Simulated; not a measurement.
# Tl4Na4, r2SCAN: a self-consistent calculation at fixed positions

Program: an electronic-structure code (development build), plane waves with its own PAW datasets. The cell is strained, with displaced atoms. It was generated, and needn't be a real material.

## Input

Lengths are in Å, energies in eV and positions fractional. Keys for the starting density, mixing and convergence are left out.

```yaml
crystal:
  lattice:
    - [-3.783384, -0.002818, 3.775254]
    - [3.788556, 0.004636, 3.780427]
    - [0.007454, 7.544114, 0.001818]
  atoms:
    - { symbol: Tl, position: [0.998314, 0.013397, 0.492292] }
    - { symbol: Tl, position: [0.519325, 0.493991, 0.988062] }
    - { symbol: Tl, position: [0.009265, 0.489846, 0.762267] }
    - { symbol: Tl, position: [0.504669, 0.006312, 0.265972] }
    - { symbol: Na, position: [0.988594, 0.974142, 0.004467] }
    - { symbol: Na, position: [0.493057, 0.504857, 0.500374] }
    - { symbol: Na, position: [0.994256, 0.471251, 0.244852] }
    - { symbol: Na, position: [0.504807, 0.992339, 0.75669] }
kpoints:
  mp_grid: { grid: [4, 4, 3], shift: [0.0, 0.5, 0.0] }
magnetization:
  spin_polarized: false
scf:
  occupations: { method: fermi_dirac }
  lower_state_search: "off"
hamiltonian:
  pseudopotentials: { kind: paw }
  xc: r2scan
basis:
  ecutwfc: 500
```

## Result

- Free energy: -51790.0360 eV per cell, -6473.7545 eV per atom (its zero depends on the PAW datasets)
- Energy extrapolated to zero smearing: -51789.9943 eV per cell
- Valence electrons: 88
- k-points at the start of the run: 24
- Spin: not polarised

Electrons near each atom are the smooth valence density's integral over a sphere (radii in Å: Tl 1.40, Na 1.40). The spheres may overlap, only waves up to 11 Å⁻¹ are summed, and the values aren't ionic charges.

| Atom | Electrons |
|---|---|
| Tl 1 | 11.30 |
| Tl 2 | 11.30 |
| Tl 3 | 11.30 |
| Tl 4 | 11.30 |
| Na 5 | 8.25 |
| Na 6 | 8.24 |
| Na 7 | 8.25 |
| Na 8 | 8.24 |

Long-wave Fourier components of the smooth valence density, as its integral over the cell times exp(-iG·r), in electrons:

| h k l | d, Å | Re | Im |
|---|---|---|---|
| 0 0 1 | 7.544 | 0.33 | 0.11 |
| 0 1 0 | 5.352 | 0.00 | -1.88 |
| 1 0 0 | 5.345 | 0.04 | 1.82 |
| 0 1 1 | 4.369 | -7.04 | -3.98 |
| 1 0 -1 | 4.363 | -3.09 | -0.62 |
| 0 1 -1 | 4.362 | -4.09 | 6.75 |
| 1 0 1 | 4.359 | -1.45 | 4.35 |
| 1 -1 0 | 3.786 | -0.03 | 1.89 |
| 1 1 0 | 3.778 | -0.06 | -0.71 |
| 0 0 2 | 3.772 | 0.17 | 4.80 |
| 1 -1 -1 | 3.386 | 0.04 | -2.99 |
| 1 -1 1 | 3.381 | -0.87 | -2.95 |
| 1 1 1 | 3.379 | -1.29 | 1.17 |
| 1 1 -1 | 3.377 | 0.20 | 1.49 |

This state isn't known to be the ground state.
